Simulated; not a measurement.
# CaCN2, r2SCAN: a self-consistent calculation at fixed positions

Program: an electronic-structure code (development build), plane waves with its own PAW datasets. The cell matches entry 1539973 of the Crystallography Open Database, at 1.008 times its volume per atom.

## Input

Lengths are in Å, energies in eV and positions fractional. Keys for the starting density, mixing and convergence are left out.

```yaml
crystal:
  lattice:
    - [0.0, -1.977065, 3.139416]
    - [1.283213, -1.504044, -3.139416]
    - [4.080174, 1.504044, 3.139416]
  atoms:
    - { symbol: Ca, position: [0.0, 0.0, 0.0] }
    - { symbol: C, position: [0.5, 0.5, 0.5] }
    - { symbol: "N", position: [0.585, 0.415, 0.245] }
    - { symbol: "N", position: [0.415, 0.585, 0.755] }
kpoints:
  mp_grid: { grid: [6, 6, 4], shift: [0.0, 0.0, 0.0] }
magnetization:
  spin_polarized: false
scf:
  occupations: { method: fermi_dirac }
  lower_state_search: "off"
hamiltonian:
  pseudopotentials: { kind: paw }
  xc: r2scan
basis:
  ecutwfc: 500
```

## Result

- Free energy: -2847.0062 eV per cell, -711.7516 eV per atom (its zero depends on the PAW datasets)
- Energy extrapolated to zero smearing: -2847.0062 eV per cell
- Valence electrons: 24
- k-points at the start of the run: 47
- Spin: not polarised

Electrons near each atom are the smooth valence density's integral over a sphere (radii in Å: Ca 1.40, C 1.06, N 1.02). The spheres may overlap, only waves up to 11 Å⁻¹ are summed, and the values aren't ionic charges.

| Atom | Electrons |
|---|---|
| Ca 1 | 8.50 |
| C 2 | 5.06 |
| N 3 | 5.32 |
| N 4 | 5.32 |

Long-wave Fourier components of the smooth valence density, as its integral over the cell times exp(-iG·r), in electrons:

| h k l | d, Å | Re | Im |
|---|---|---|---|
| 0 0 1 | 4.917 | 4.90 | 0.00 |
| 1 -1 1 | 3.139 | -2.64 | 0.00 |
| 1 0 0 | 3.139 | -2.64 | 0.00 |
| 0 1 0 | 3.139 | -2.64 | 0.00 |
| 0 1 -1 | 2.946 | 10.9 | 0.00 |
| 1 0 1 | 2.946 | 10.9 | 0.00 |
| 1 -1 0 | 2.946 | 10.9 | 0.00 |
| 0 0 2 | 2.458 | 0.52 | 0.00 |
| 1 0 -1 | 2.422 | 3.18 | 0.00 |
| 1 -1 2 | 2.422 | 3.18 | 0.00 |
| 0 1 1 | 2.422 | 3.18 | 0.00 |
| 0 1 -2 | 2.173 | 7.09 | 0.00 |
| 1 0 2 | 2.173 | 7.09 | 0.00 |
| 1 -1 -1 | 2.173 | 7.09 | 0.00 |

This state isn't known to be the ground state.
